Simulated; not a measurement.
# Zn2W2O8, r2SCAN: a self-consistent calculation at fixed positions

Program: an electronic-structure code (development build), plane waves with its own PAW datasets. The cell is strained, with displaced atoms. It was generated, and needn't be a real material.

## Input

Lengths are in Å, energies in eV and positions fractional. Keys for the starting density, mixing and convergence are left out.

```yaml
crystal:
  lattice:
    - [4.63064962, -0.04120896, -0.06379155]
    - [-0.05022938, 5.67077054, 0.00059927]
    - [-0.1206337, 0.00099371, 4.87602862]
  atoms:
    - { symbol: Zn, position: [0.50292153, 0.68431127, 0.24572498] }
    - { symbol: Zn, position: [0.50816501, 0.31247142, 0.74963722] }
    - { symbol: W, position: [0.98884772, 0.18044729, 0.25373797] }
    - { symbol: W, position: [0.99512126, 0.81968075, 0.7430895] }
    - { symbol: O, position: [0.24568827, 0.35269864, 0.39315886] }
    - { symbol: O, position: [0.7554314, 0.3590579, 0.11709351] }
    - { symbol: O, position: [0.74897892, 0.6401046, 0.60324955] }
    - { symbol: O, position: [0.24282241, 0.64495348, 0.89058156] }
    - { symbol: O, position: [0.20165985, 0.89423513, 0.47235112] }
    - { symbol: O, position: [0.79835286, 0.90028094, 0.01421604] }
    - { symbol: O, position: [0.80045786, 0.10567129, 0.52497561] }
    - { symbol: O, position: [0.20846942, 0.10646904, 0.97369329] }
kpoints:
  mp_grid: { grid: [4, 3, 4], shift: [0.0, 0.0, 0.0] }
magnetization:
  spin_polarized: false
scf:
  occupations: { method: fermi_dirac }
  lower_state_search: "off"
hamiltonian:
  pseudopotentials: { kind: paw }
  xc: r2scan
basis:
  ecutwfc: 500
```

## Result

- Free energy: -31993.5018 eV per cell, -2666.1252 eV per atom (its zero depends on the PAW datasets)
- Energy extrapolated to zero smearing: -31993.5018 eV per cell
- Valence electrons: 100
- k-points at the start of the run: 26
- Spin: not polarised

Electrons near each atom are the smooth valence density's integral over a sphere (radii in Å: Zn 1.40, W 1.40, O 0.95). The spheres may overlap, only waves up to 11 Å⁻¹ are summed, and the values aren't ionic charges.

| Atom | Electrons |
|---|---|
| Zn 1 | 11.14 |
| Zn 2 | 11.15 |
| W 3 | 15.72 |
| W 4 | 15.63 |
| O 5 | 6.00 |
| O 6 | 6.06 |
| O 7 | 6.02 |
| O 8 | 5.97 |
| O 9 | 6.01 |
| O 10 | 6.03 |
| O 11 | 6.09 |
| O 12 | 5.93 |

Long-wave Fourier components of the smooth valence density, as its integral over the cell times exp(-iG·r), in electrons:

| h k l | d, Å | Re | Im |
|---|---|---|---|
| 0 1 0 | 5.670 | 5.10 | -0.35 |
| 0 0 1 | 4.874 | -0.70 | 0.03 |
| 1 0 0 | 4.627 | 7.08 | 1.51 |
| 0 1 -1 | 3.696 | 7.00 | -0.34 |
| 0 1 1 | 3.696 | -6.98 | 0.70 |
| 1 -1 0 | 3.616 | 18.0 | -0.15 |
| 1 1 0 | 3.554 | 19.0 | -0.10 |
| 1 0 -1 | 3.422 | -0.88 | -0.26 |
| 1 0 1 | 3.293 | -0.70 | -0.25 |
| 1 -1 -1 | 2.947 | -28.3 | 0.12 |
| 1 1 -1 | 2.913 | 27.7 | 0.55 |
| 1 -1 1 | 2.864 | 26.0 | 0.63 |
| 0 2 0 | 2.835 | -19.6 | -0.37 |
| 1 1 1 | 2.832 | -27.1 | -0.20 |

This state isn't known to be the ground state.
